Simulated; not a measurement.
# YPd2Sn, r2SCAN: a self-consistent calculation at fixed positions

Program: an electronic-structure code (development build), plane waves with its own PAW datasets. The cell matches entry 1523933 of the Crystallography Open Database, at 1.021 times its volume per atom.

## Input

Lengths are in Å, energies in eV and positions fractional. Keys for the starting density, mixing and convergence are left out.

```yaml
crystal:
  lattice:
    - [0.0, 3.382635, 3.382635]
    - [3.382635, 0.0, 3.382635]
    - [3.382635, 3.382635, 0.0]
  atoms:
    - { symbol: "Y", position: [0.5, 0.5, 0.5] }
    - { symbol: Pd, position: [0.25, 0.25, 0.25] }
    - { symbol: Pd, position: [0.75, 0.75, 0.75] }
    - { symbol: Sn, position: [0.0, 0.0, 0.0] }
kpoints:
  mp_grid: { grid: [5, 5, 5], shift: [0.0, 0.0, 0.0] }
magnetization:
  spin_polarized: false
scf:
  occupations: { method: fermi_dirac }
  lower_state_search: "off"
hamiltonian:
  pseudopotentials: { kind: paw }
  xc: r2scan
basis:
  ecutwfc: 500
```

## Result

- Free energy: -23873.4447 eV per cell, -5968.3612 eV per atom (its zero depends on the PAW datasets)
- Energy extrapolated to zero smearing: -23873.4121 eV per cell
- Valence electrons: 61
- k-points at the start of the run: 10
- Spin: not polarised

Electrons near each atom are the smooth valence density's integral over a sphere (radii in Å: Y 1.40, Pd 1.40, Sn 1.40). The spheres may overlap, only waves up to 11 Å⁻¹ are summed, and the values aren't ionic charges.

| Atom | Electrons |
|---|---|
| Y 1 | 8.92 |
| Pd 2 | 17.35 |
| Pd 3 | 17.35 |
| Sn 4 | 12.31 |

Long-wave Fourier components of the smooth valence density, as its integral over the cell times exp(-iG·r), in electrons:

| h k l | d, Å | Re | Im |
|---|---|---|---|
| 1 1 1 | 3.906 | 3.13 | 0.00 |
| 0 1 0 | 3.906 | 3.13 | 0.00 |
| 1 0 0 | 3.906 | 3.13 | 0.00 |
| 0 0 1 | 3.906 | 3.13 | 0.00 |
| 0 1 1 | 3.383 | -10.6 | 0.00 |
| 1 0 1 | 3.383 | -10.6 | 0.00 |
| 1 1 0 | 3.383 | -10.6 | 0.00 |
| 1 1 2 | 2.392 | 29.1 | 0.00 |
| 1 2 1 | 2.392 | 29.1 | 0.00 |
| 1 -1 0 | 2.392 | 29.1 | 0.00 |
| 2 1 1 | 2.392 | 29.1 | 0.00 |
| 0 1 -1 | 2.392 | 29.1 | 0.00 |
| 1 0 -1 | 2.392 | 29.1 | 0.00 |
| 0 2 1 | 2.040 | 2.39 | 0.00 |

This state isn't known to be the ground state.
